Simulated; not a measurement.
# Zn5Sc5, r2SCAN: a self-consistent calculation at fixed positions

Program: an electronic-structure code (development build), plane waves with its own PAW datasets. The cell is a slab in vacuum. It was generated, and needn't be a real material.

## Input

Lengths are in Å, energies in eV and positions fractional. Keys for the starting density, mixing and convergence are left out.

```yaml
crystal:
  lattice:
    - [3.345437, 0.0, 0.0]
    - [-0.088995, 3.362799, 0.0]
    - [0.0, 0.0, 27.27756]
  atoms:
    - { symbol: Zn, position: [0.454743, 0.489766, 0.025751] }
    - { symbol: Zn, position: [0.468507, 0.503053, 0.148257] }
    - { symbol: Zn, position: [0.443982, 0.536718, 0.27683] }
    - { symbol: Zn, position: [0.466857, 0.577349, 0.381801] }
    - { symbol: Zn, position: [0.414468, 0.469722, 0.505909] }
    - { symbol: Sc, position: [0.91922, 0.967532, 0.089877] }
    - { symbol: Sc, position: [0.016572, 0.972904, 0.214014] }
    - { symbol: Sc, position: [0.962044, 0.972241, 0.328491] }
    - { symbol: Sc, position: [0.925485, 0.001973, 0.446281] }
    - { symbol: Sc, position: [0.931708, 0.997472, 0.563385] }
kpoints:
  mp_grid: { grid: [5, 5, 1], shift: [0.5, 0.0, 0.0] }
magnetization:
  spin_polarized: false
scf:
  occupations: { method: cold, width: 0.0295 }
  lower_state_search: "off"
hamiltonian:
  pseudopotentials: { kind: paw }
  xc: r2scan
basis:
  ecutwfc: 500
```

## Result

- Free energy: -27332.3641 eV per cell, -2733.2364 eV per atom (its zero depends on the PAW datasets)
- Energy extrapolated to zero smearing: -27332.3641 eV per cell
- Valence electrons: 115
- k-points at the start of the run: 13
- Spin: not polarised

Electrons near each atom are the smooth valence density's integral over a sphere (radii in Å: Zn 1.40, Sc 1.40). The spheres may overlap, only waves up to 11 Å⁻¹ are summed, and the values aren't ionic charges.

| Atom | Electrons |
|---|---|
| Zn 1 | 11.01 |
| Zn 2 | 11.38 |
| Zn 3 | 11.51 |
| Zn 4 | 11.46 |
| Zn 5 | 11.43 |
| Sc 6 | 9.43 |
| Sc 7 | 9.43 |
| Sc 8 | 9.70 |
| Sc 9 | 9.46 |
| Sc 10 | 9.36 |

Long-wave Fourier components of the smooth valence density, as its integral over the cell times exp(-iG·r), in electrons:

| h k l | d, Å | Re | Im |
|---|---|---|---|
| 0 0 1 | 27.278 | -17.7 | -56.4 |
| 0 0 2 | 13.639 | 14.2 | -6.56 |
| 0 0 3 | 9.092 | -6.16 | -7.46 |
| 0 0 4 | 6.819 | 6.32 | -16.2 |
| 0 0 5 | 5.455 | -4.15 | 3.36 |
| 0 0 6 | 4.546 | 4.15 | -8.24 |
| 0 0 7 | 3.897 | 5.94 | -0.68 |
| 0 0 8 | 3.410 | 4.08 | -9.93 |
| 0 1 0 | 3.363 | -9.70 | 8.04 |
| 1 0 0 | 3.344 | -10.7 | -3.73 |
| 0 1 1 | 3.337 | 1.32 | 5.19 |
| 0 1 -1 | 3.337 | -14.5 | -7.89 |
| 1 0 1 | 3.319 | -9.46 | 6.44 |
| 1 0 -1 | 3.319 | -2.51 | -7.62 |

This state isn't known to be the ground state.
